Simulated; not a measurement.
# Tl2Ga2Se4, PBE: a self-consistent calculation at fixed positions

Program: an electronic-structure code (development build), plane waves with its own PAW datasets. The cell is strained, with displaced atoms. It was generated, and needn't be a real material.

## Input

Lengths are in Å, energies in eV and positions fractional. Keys for the starting density, mixing and convergence are left out.

```yaml
crystal:
  lattice:
    - [0.099732, -0.116222, 6.367526]
    - [4.210134, -4.270906, 3.319268]
    - [4.032819, 4.193323, -3.19411]
  atoms:
    - { symbol: Tl, position: [0.256769, 0.972719, 0.02061] }
    - { symbol: Tl, position: [0.762834, 0.962335, 0.041208] }
    - { symbol: Ga, position: [0.727957, 0.505094, 0.477837] }
    - { symbol: Ga, position: [0.204608, 0.527049, 0.488776] }
    - { symbol: Se, position: [0.658777, 0.502788, 0.80838] }
    - { symbol: Se, position: [0.127045, 0.199998, 0.459728] }
    - { symbol: Se, position: [0.332159, 0.503135, 0.173263] }
    - { symbol: Se, position: [0.868834, 0.808088, 0.512672] }
kpoints:
  mp_grid: { grid: [4, 3, 3], shift: [0.0, 0.5, 0.0] }
magnetization:
  spin_polarized: false
scf:
  occupations: { method: fermi_dirac }
  lower_state_search: "off"
hamiltonian:
  pseudopotentials: { kind: paw }
  xc: pbe
basis:
  ecutwfc: 420
```

## Result

- Free energy: -52334.1405 eV per cell, -6541.7676 eV per atom (its zero depends on the PAW datasets)
- Energy extrapolated to zero smearing: -52334.1390 eV per cell
- Valence electrons: 116
- k-points at the start of the run: 19
- Spin: not polarised

Electrons near each atom are the smooth valence density's integral over a sphere (radii in Å: Tl 1.40, Ga 1.40, Se 1.40). The spheres may overlap, only waves up to 11 Å⁻¹ are summed, and the values aren't ionic charges.

| Atom | Electrons |
|---|---|
| Tl 1 | 11.15 |
| Tl 2 | 11.17 |
| Ga 3 | 12.17 |
| Ga 4 | 12.40 |
| Se 5 | 14.98 |
| Se 6 | 15.04 |
| Se 7 | 15.03 |
| Se 8 | 15.26 |

Long-wave Fourier components of the smooth valence density, as its integral over the cell times exp(-iG·r), in electrons:

| h k l | d, Å | Re | Im |
|---|---|---|---|
| 0 1 0 | 5.915 | -21.0 | 6.89 |
| 0 0 1 | 5.811 | -18.3 | -8.21 |
| 1 1 -1 | 5.147 | 0.12 | -1.40 |
| 1 1 0 | 5.111 | 1.44 | 0.20 |
| 1 0 0 | 4.975 | 6.63 | 0.16 |
| 1 0 -1 | 4.963 | -3.04 | 0.37 |
| 0 1 -1 | 4.171 | 22.0 | 4.04 |
| 0 1 1 | 4.120 | 15.7 | -0.90 |
| 1 2 -1 | 3.296 | 34.0 | -4.56 |
| 1 2 0 | 3.274 | -36.7 | 0.72 |
| 1 1 -2 | 3.220 | -41.6 | 4.53 |
| 1 1 1 | 3.193 | 29.5 | 1.83 |
| 2 1 -1 | 3.181 | 13.1 | -10.4 |
| 1 0 1 | 3.171 | -39.8 | -4.30 |

This state isn't known to be the ground state.
